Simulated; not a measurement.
# IrAs, PBE +U: a self-consistent calculation at fixed positions

Program: an electronic-structure code (development build), plane waves with its own PAW datasets. The cell is a known structure type with other elements put in, at an estimated volume. It was generated, and needn't be a real material.

## Input

Lengths are in Å, energies in eV and positions fractional. Keys for the starting density, mixing and convergence are left out.

```yaml
crystal:
  lattice:
    - [0.0, 2.84097135, 2.84097135]
    - [2.84097135, 0.0, 2.84097135]
    - [2.84097135, 2.84097135, 0.0]
  atoms:
    - { symbol: Ir, position: [0.0, 0.0, 0.0], spin: 4.0 }
    - { symbol: As, position: [0.25, 0.25, 0.25] }
kpoints:
  mp_grid: { grid: [6, 6, 6], shift: [0.0, 0.0, 0.0] }
magnetization:
  spin_polarized: true
scf:
  occupations: { method: gaussian, width: 0.0194 }
hamiltonian:
  pseudopotentials: { kind: paw }
  xc: pbe
  hubbard:
    projectors: all-electron-ortho-atomic
    sites: [{ species: Ir, l: d, u_eff: 2.98 }]
basis:
  ecutwfc: 420
```

## Result

- Free energy: -16789.0563 eV per cell, -8394.5281 eV per atom (its zero depends on the PAW datasets)
- Energy extrapolated to zero smearing: -16789.0561 eV per cell
- Valence electrons: 32
- k-points at the start of the run: 16
- Spin: collinear, with every site's spin moment under 0.01 μB

Electrons near each atom are the smooth valence density's integral over a sphere (radii in Å: Ir 1.40, As 1.40). The spheres may overlap, only waves up to 11 Å⁻¹ are summed, and the values aren't ionic charges.

| Atom | Electrons |
|---|---|
| Ir 1 | 16.04 |
| As 2 | 14.22 |

Eigenvalues of the Hubbard occupation matrices (spin up; spin down):

- Ir 1 5d: 0.76 0.76 0.76 0.91 0.91; 0.76 0.76 0.76 0.91 0.91

Long-wave Fourier components of the smooth valence density, as its integral over the cell times exp(-iG·r), in electrons:

| h k l | d, Å | Re | Im |
|---|---|---|---|
| 0 0 1 | 3.280 | 10.8 | -10.5 |
| 0 1 0 | 3.280 | 10.8 | -10.5 |
| 1 0 0 | 3.280 | 10.8 | -10.5 |
| 1 1 1 | 3.280 | 10.8 | 10.5 |
| 0 1 1 | 2.841 | -0.18 | 0.00 |
| 1 0 1 | 2.841 | -0.18 | 0.00 |
| 1 1 0 | 2.841 | -0.18 | 0.00 |
| 0 1 -1 | 2.009 | 12.9 | 0.00 |
| 1 0 -1 | 2.009 | 12.9 | 0.00 |
| 1 1 2 | 2.009 | 12.9 | 0.00 |
| 1 2 1 | 2.009 | 12.9 | 0.00 |
| 1 -1 0 | 2.009 | 12.9 | 0.00 |
| 2 1 1 | 2.009 | 12.9 | 0.00 |
| 0 1 2 | 1.713 | 4.11 | 5.97 |

This state isn't known to be the ground state.
